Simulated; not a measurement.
# Ni4, PBE with spin-orbit coupling: a self-consistent calculation at fixed positions

Program: an electronic-structure code (development build), plane waves with its own PAW datasets. The cell is a known structure type with other elements put in, at an estimated volume, with no exact symmetry. It was generated, and needn't be a real material.

## Input

Lengths are in Å, energies in eV and positions fractional. Keys for the starting density, mixing and convergence are left out.

```yaml
crystal:
  lattice:
    - [-1.821183, 3.426566, 1.546317]
    - [1.889531, -1.896766, 3.527947]
    - [1.750497, 1.693898, -0.031917]
  atoms:
    - { symbol: Ni, position: [0.013427, 0.989902, 0.970348], spin: 1.76, spin_axis: [0.97537, -0.02819, -0.21877] }
    - { symbol: Ni, position: [0.037087, 0.532712, 0.50813], spin: 1.76, spin_axis: [-0.40315, -0.08288, 0.91137] }
    - { symbol: Ni, position: [0.458646, 0.789263, 0.769793], spin: 1.76, spin_axis: [0.95162, -0.1411, -0.27296] }
    - { symbol: Ni, position: [0.535227, 0.229471, 0.295913], spin: 1.76, spin_axis: [-0.32703, -0.34427, -0.88007] }
kpoints:
  mp_grid: { grid: [5, 4, 8], shift: [0.0, 0.0, 0.0] }
magnetization:
  noncollinear: true
  spin_orbit: true
scf:
  occupations: { method: fermi_dirac }
hamiltonian:
  pseudopotentials: { kind: paw_fr }
  xc: pbe
basis:
  ecutwfc: 420
```

## Result

The moments were held by a constraint that the input above leaves out: spin_locking {"lock_directions": true}.

- Free energy: -23358.7512 eV per cell, -5839.6878 eV per atom (its zero depends on the PAW datasets)
- Energy extrapolated to zero smearing: -23358.5857 eV per cell
- Valence electrons: 72
- k-points at the start of the run: 160
- Spin: spinor wavefunctions
- Total spin moment of the cell: about (0.1, 0.0, 0.0) μB

Electrons near each atom are the smooth valence density's integral over a sphere (radii in Å: Ni 1.38). The spheres may overlap, only waves up to 11 Å⁻¹ are summed, and the values aren't ionic charges. The spin moments are the program's own, under a smooth weight round each atom that overlaps its neighbours', so an atom can show some of a neighbour's spin and they needn't add up to the total.

| Atom | Electrons | Spin moment (x, y, z), μB |
|---|---|---|
| Ni 1 | 18.15 | 0.09, 0.00, -0.02 |
| Ni 2 | 18.24 | 0.00, 0.00, 0.00 |
| Ni 3 | 18.49 | 0.06, -0.01, -0.02 |
| Ni 4 | 18.07 | 0.00, 0.00, 0.00 |

Long-wave Fourier components of the smooth valence density, as its integral over the cell times exp(-iG·r), in electrons:

| h k l | d, Å | Re | Im |
|---|---|---|---|
| 0 1 0 | 4.288 | 6.09 | 3.81 |
| 1 0 0 | 3.914 | 0.42 | -5.34 |
| 1 -1 0 | 3.336 | -12.0 | -2.65 |
| 1 1 0 | 2.587 | 2.50 | 5.04 |
| 0 0 1 | 2.353 | -2.08 | 3.19 |
| 1 0 1 | 2.297 | 7.66 | 3.07 |
| 0 2 0 | 2.144 | 0.67 | -0.64 |
| 0 1 1 | 2.120 | 0.19 | 5.64 |
| 1 -2 0 | 2.117 | 39.1 | 2.07 |
| 1 -1 1 | 2.100 | 2.91 | 1.98 |
| 0 1 -1 | 2.010 | 40.7 | 0.07 |
| 2 -1 0 | 1.977 | 12.9 | 1.54 |
| 2 0 0 | 1.957 | 37.4 | -5.63 |
| 1 1 1 | 1.957 | 38.8 | -8.08 |
